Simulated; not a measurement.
# Ba2Bi2Ag2, a composed functional: a self-consistent calculation at fixed positions

Program: an electronic-structure code (development build), plane waves with its own PAW datasets. The cell is a crystal's, with a point defect. It was generated, and needn't be a real material.

## Input

Lengths are in Å, energies in eV and positions fractional. Keys for the starting density, mixing and convergence are left out.

```yaml
crystal:
  lattice:
    - [4.890201, 0.024165, 0.004679]
    - [-2.424173, 4.253249, 0.001276]
    - [0.00864, 0.007709, 8.973988]
  atoms:
    - { symbol: Ba, position: [0.992669, 0.006401, 0.00025] }
    - { symbol: Bi, position: [0.007023, 0.01139, 0.505851] }
    - { symbol: Ag, position: [0.331645, 0.670265, 0.244837] }
    - { symbol: Ag, position: [0.674791, 0.347303, 0.749733] }
    - { symbol: Ba, position: [0.330522, 0.656319, 0.74327] }
    - { symbol: Bi, position: [0.666328, 0.327179, 0.250033] }
kpoints:
  mp_grid: { grid: [4, 4, 2], shift: [0.0, 0.5, 0.5] }
magnetization:
  spin_polarized: false
scf:
  occupations: { method: fermi_dirac }
  lower_state_search: "off"
hamiltonian:
  pseudopotentials: { kind: paw }
  xc: { exchange: r2scan, correlation: pbe }
basis:
  ecutwfc: 500
```

## Result

- Free energy: -51952.9145 eV per cell, -8658.8191 eV per atom (its zero depends on the PAW datasets)
- Energy extrapolated to zero smearing: -51952.8400 eV per cell
- Valence electrons: 88
- k-points at the start of the run: 16
- Spin: not polarised

Electrons near each atom are the smooth valence density's integral over a sphere (radii in Å: Ba 1.40, Bi 1.40, Ag 1.40). The spheres may overlap, only waves up to 11 Å⁻¹ are summed, and the values aren't ionic charges.

| Atom | Electrons |
|---|---|
| Ba 1 | 7.39 |
| Bi 2 | 12.78 |
| Ag 3 | 18.06 |
| Ag 4 | 18.19 |
| Ba 5 | 7.54 |
| Bi 6 | 12.87 |

Long-wave Fourier components of the smooth valence density, as the integral over the cell of the density times exp(-iG·r), in electrons:

| h k l | d, Å | Re | Im |
|---|---|---|---|
| 0 0 1 | 8.974 | -5.05 | -4.69 |
| 0 0 2 | 4.487 | -31.4 | -2.54 |
| 0 1 0 | 4.265 | -8.12 | -5.02 |
| 1 0 0 | 4.261 | -6.41 | 4.57 |
| 1 -1 0 | 4.224 | -7.36 | -3.99 |
| 0 1 1 | 3.855 | 6.97 | 1.62 |
| 1 0 1 | 3.853 | -18.2 | 3.98 |
| 0 1 -1 | 3.850 | -17.2 | -0.18 |
| 1 0 -1 | 3.845 | 7.79 | -3.03 |
| 1 -1 1 | 3.823 | 7.44 | 4.61 |
| 1 -1 -1 | 3.821 | -17.9 | -3.94 |
| 0 1 2 | 3.094 | 32.0 | 2.65 |
| 1 0 2 | 3.094 | 28.6 | -4.37 |
| 0 1 -2 | 3.089 | 29.9 | 2.73 |

This state isn't known to be the ground state.
